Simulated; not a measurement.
# Br4Rb2I2Pd, PBEsol: a self-consistent calculation at fixed positions

Program: an electronic-structure code (development build), plane waves with its own PAW datasets. The cell is strained, with displaced atoms. It was generated, and needn't be a real material.

## Input

Lengths are in Å, energies in eV and positions fractional. Keys for the starting density, mixing and convergence are left out.

```yaml
crystal:
  lattice:
    - [-4.214293, 4.094092, 4.20548]
    - [4.109404, -4.181951, 4.189607]
    - [4.240587, 4.208246, -4.28737]
  atoms:
    - { symbol: Br, position: [0.202548, 0.212479, 0.402012] }
    - { symbol: Br, position: [0.204232, 0.779409, 0.993301] }
    - { symbol: Br, position: [0.825719, 0.763911, 0.59721] }
    - { symbol: Br, position: [0.839659, 0.227682, 0.032174] }
    - { symbol: Rb, position: [0.279451, 0.763403, 0.530299] }
    - { symbol: Rb, position: [0.74219, 0.234628, 0.496652] }
    - { symbol: I, position: [0.302016, 0.322936, 0.006585] }
    - { symbol: I, position: [0.675052, 0.694322, 0.041622] }
    - { symbol: Pd, position: [0.953084, 0.986079, 0.98776] }
kpoints:
  mp_grid: { grid: [3, 3, 3], shift: [0.0, 0.5, 0.0] }
magnetization:
  spin_polarized: false
scf:
  occupations: { method: cold, width: 0.0152 }
  lower_state_search: "off"
hamiltonian:
  pseudopotentials: { kind: paw }
  xc: pbesol
basis:
  ecutwfc: 420
```

## Result

- Free energy: -39157.7469 eV per cell, -4350.8608 eV per atom (its zero depends on the PAW datasets)
- Energy extrapolated to zero smearing: -39157.7469 eV per cell
- Valence electrons: 98
- k-points at the start of the run: 14
- Spin: not polarised

Electrons near each atom are the smooth valence density's integral over a sphere (radii in Å: Br 1.40, Rb 1.40, I 1.40, Pd 1.40). The spheres may overlap, only waves up to 11 Å⁻¹ are summed, and the values aren't ionic charges.

| Atom | Electrons |
|---|---|
| Br 1 | 6.09 |
| Br 2 | 6.02 |
| Br 3 | 6.14 |
| Br 4 | 6.41 |
| Rb 5 | 7.44 |
| Rb 6 | 7.44 |
| I 7 | 15.04 |
| I 8 | 15.07 |
| Pd 9 | 17.69 |

Long-wave Fourier components of the smooth valence density, as its integral over the cell times exp(-iG·r), in electrons:

| h k l | d, Å | Re | Im |
|---|---|---|---|
| 1 0 -1 | 5.991 | 7.59 | -0.25 |
| 0 1 -1 | 5.962 | 9.80 | -0.63 |
| 0 0 1 | 5.904 | 32.5 | -2.88 |
| 1 -1 0 | 5.869 | 31.9 | 7.23 |
| 0 1 0 | 5.848 | 9.14 | 2.14 |
| 1 0 0 | 5.843 | 10.9 | 2.80 |
| 1 1 -1 | 4.196 | 4.12 | 0.55 |
| 1 -1 -1 | 4.174 | 33.3 | 10.4 |
| 1 -1 1 | 4.151 | 37.1 | 3.73 |
| 1 1 -2 | 3.472 | 12.5 | 0.32 |
| 1 0 -2 | 3.454 | -2.66 | -2.28 |
| 0 1 -2 | 3.442 | -4.71 | -4.31 |
| 2 0 -1 | 3.418 | 8.95 | 1.50 |
| 2 -1 -1 | 3.417 | -4.43 | 2.51 |

This state isn't known to be the ground state.
